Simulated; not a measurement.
# FeHo6Bi2, PBE: a self-consistent calculation at fixed positions

Program: an electronic-structure code (development build), plane waves with its own PAW datasets. The cell is a crystal's, with a point defect. It was generated, and needn't be a real material.

## Input

Lengths are in Å, energies in eV and positions fractional. Keys for the starting density, mixing and convergence are left out.

```yaml
crystal:
  lattice:
    - [7.991619, -0.126065, 0.05081]
    - [-4.104985, 7.403039, 0.030926]
    - [0.025736, 0.032947, 4.257729]
  atoms:
    - { symbol: Fe, position: [0.018729, 0.011119, 0.514141] }
    - { symbol: Ho, position: [0.195966, 0.985622, 0.977289] }
    - { symbol: Bi, position: [0.754005, 0.759972, 0.941246] }
    - { symbol: Ho, position: [0.995994, 0.228426, 0.038645] }
    - { symbol: Ho, position: [0.632995, 0.002249, 0.473233] }
    - { symbol: Ho, position: [0.38799, 0.40993, 0.498116] }
    - { symbol: Ho, position: [0.992279, 0.613654, 0.486593] }
    - { symbol: Ho, position: [0.327193, 0.671365, 0.9903] }
    - { symbol: Bi, position: [0.684664, 0.33473, 0.952502] }
kpoints:
  mp_grid: { grid: [3, 3, 4], shift: [0.5, 0.5, 0.5] }
magnetization:
  spin_polarized: false
scf:
  occupations: { method: fermi_dirac }
  lower_state_search: "off"
hamiltonian:
  pseudopotentials: { kind: paw }
  xc: pbe
basis:
  ecutwfc: 420
```

## Result

- Free energy: -97176.9931 eV per cell, -10797.4437 eV per atom (its zero depends on the PAW datasets)
- Energy extrapolated to zero smearing: -97175.0304 eV per cell
- Valence electrons: 172
- k-points at the start of the run: 18
- Spin: not polarised

Electrons near each atom are the smooth valence density's integral over a sphere (radii in Å: Fe 1.40, Ho 1.40, Bi 1.40). The spheres may overlap, only waves up to 11 Å⁻¹ are summed, and the values aren't ionic charges.

| Atom | Electrons |
|---|---|
| Fe 1 | 15.67 |
| Ho 2 | 19.13 |
| Bi 3 | 12.97 |
| Ho 4 | 19.07 |
| Ho 5 | 18.95 |
| Ho 6 | 18.92 |
| Ho 7 | 18.97 |
| Ho 8 | 19.08 |
| Bi 9 | 12.99 |

Long-wave Fourier components of the smooth valence density, as its integral over the cell times exp(-iG·r), in electrons:

| h k l | d, Å | Re | Im |
|---|---|---|---|
| 0 1 0 | 7.337 | 10.3 | 2.32 |
| 1 -1 0 | 7.109 | 8.73 | 8.82 |
| 1 0 0 | 6.927 | 18.2 | -8.19 |
| 0 0 1 | 4.257 | 6.34 | 3.27 |
| 1 -2 0 | 4.230 | 3.46 | 13.1 |
| 1 1 0 | 4.115 | 20.1 | 4.10 |
| 2 -1 0 | 3.994 | 3.85 | -24.9 |
| 0 1 1 | 3.708 | -2.44 | 0.10 |
| 0 2 0 | 3.668 | 14.2 | -8.04 |
| 1 -1 1 | 3.658 | 2.14 | 8.67 |
| 0 1 -1 | 3.657 | 7.34 | 0.72 |
| 1 0 1 | 3.657 | 2.17 | -13.2 |
| 1 -1 -1 | 3.646 | -14.2 | -1.38 |
| 1 0 -1 | 3.597 | 4.30 | -7.81 |

This state isn't known to be the ground state.
